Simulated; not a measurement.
# N5P3, HSE06: a self-consistent calculation at fixed positions

Program: an electronic-structure code (development build), plane waves with its own PAW datasets. The cell matches entry 1531676 of the Crystallography Open Database, at 0.999 times its volume per atom.

## Input

Lengths are in Å, energies in eV and positions fractional. Keys for the starting density, mixing and convergence are left out.

```yaml
crystal:
  lattice:
    - [0.0, 2.612011, 0.0]
    - [0.0, 0.0, 4.398432]
    - [6.433317, 1.306005, -2.199216]
  atoms:
    - { symbol: "N", position: [0.1047, 0.9721, 0.7906] }
    - { symbol: "N", position: [0.8953, 0.1815, 0.2094] }
    - { symbol: "N", position: [0.5, 0.515, 0.0] }
    - { symbol: P, position: [0.6809, 0.7771, 0.6382] }
    - { symbol: P, position: [0.3191, 0.1389, 0.3618] }
    - { symbol: P, position: [0.0, 0.311, 0.0] }
    - { symbol: "N", position: [0.7735, 0.9455, 0.453] }
    - { symbol: "N", position: [0.2265, 0.4925, 0.547] }
kpoints:
  mp_grid: { grid: [5, 3, 2], shift: [0, 0, 0] }
magnetization:
  spin_polarized: false
scf:
  occupations: { method: fermi_dirac }
hamiltonian:
  pseudopotentials: { kind: paw }
  xc: hse06
basis:
  ecutwfc: 420
```

## Result

The hybrid ran on the mesh above. Its free energy and density were then corrected to a 7×4×3 mesh, by adding the change that a PBE run showed between the two meshes.

- Free energy: -4189.5469 eV per cell, -523.6934 eV per atom (its zero depends on the PAW datasets)
- Valence electrons: 40
- k-points at the start of the run: 16
- Spin: not polarised

Electrons near each atom are the smooth valence density's integral over a sphere (radii in Å: N 1.02, P 1.39). The spheres may overlap, only waves up to 11 Å⁻¹ are summed, and the values aren't ionic charges.

| Atom | Electrons |
|---|---|
| N 1 | 5.48 |
| N 2 | 5.48 |
| N 3 | 5.42 |
| P 4 | 7.49 |
| P 5 | 7.49 |
| P 6 | 7.75 |
| N 7 | 5.43 |
| N 8 | 5.43 |

Long-wave Fourier components of the smooth valence density, as its integral over the cell times exp(-iG·r), in electrons:

| h k l | d, Å | Re | Im |
|---|---|---|---|
| 0 0 1 | 6.433 | -3.01 | 0.00 |
| 0 1 0 | 4.162 | 2.50 | -3.29 |
| 0 1 -1 | 4.162 | 2.50 | -3.29 |
| 0 0 2 | 3.217 | 4.57 | 0.00 |
| 0 1 1 | 3.071 | -8.98 | -3.61 |
| 0 1 -2 | 3.071 | -8.98 | -3.61 |
| 1 0 0 | 2.560 | 2.89 | 0.00 |
| 1 0 1 | 2.560 | 2.89 | 0.00 |
| 1 -1 1 | 2.246 | 4.78 | -1.64 |
| 1 1 0 | 2.246 | 4.78 | 1.63 |
| 1 0 2 | 2.231 | -5.02 | 0.00 |
| 1 0 -1 | 2.231 | -5.02 | 0.00 |
| 0 1 2 | 2.221 | -6.93 | 5.61 |
| 0 1 -3 | 2.221 | -6.93 | 5.61 |

This state isn't known to be the ground state.
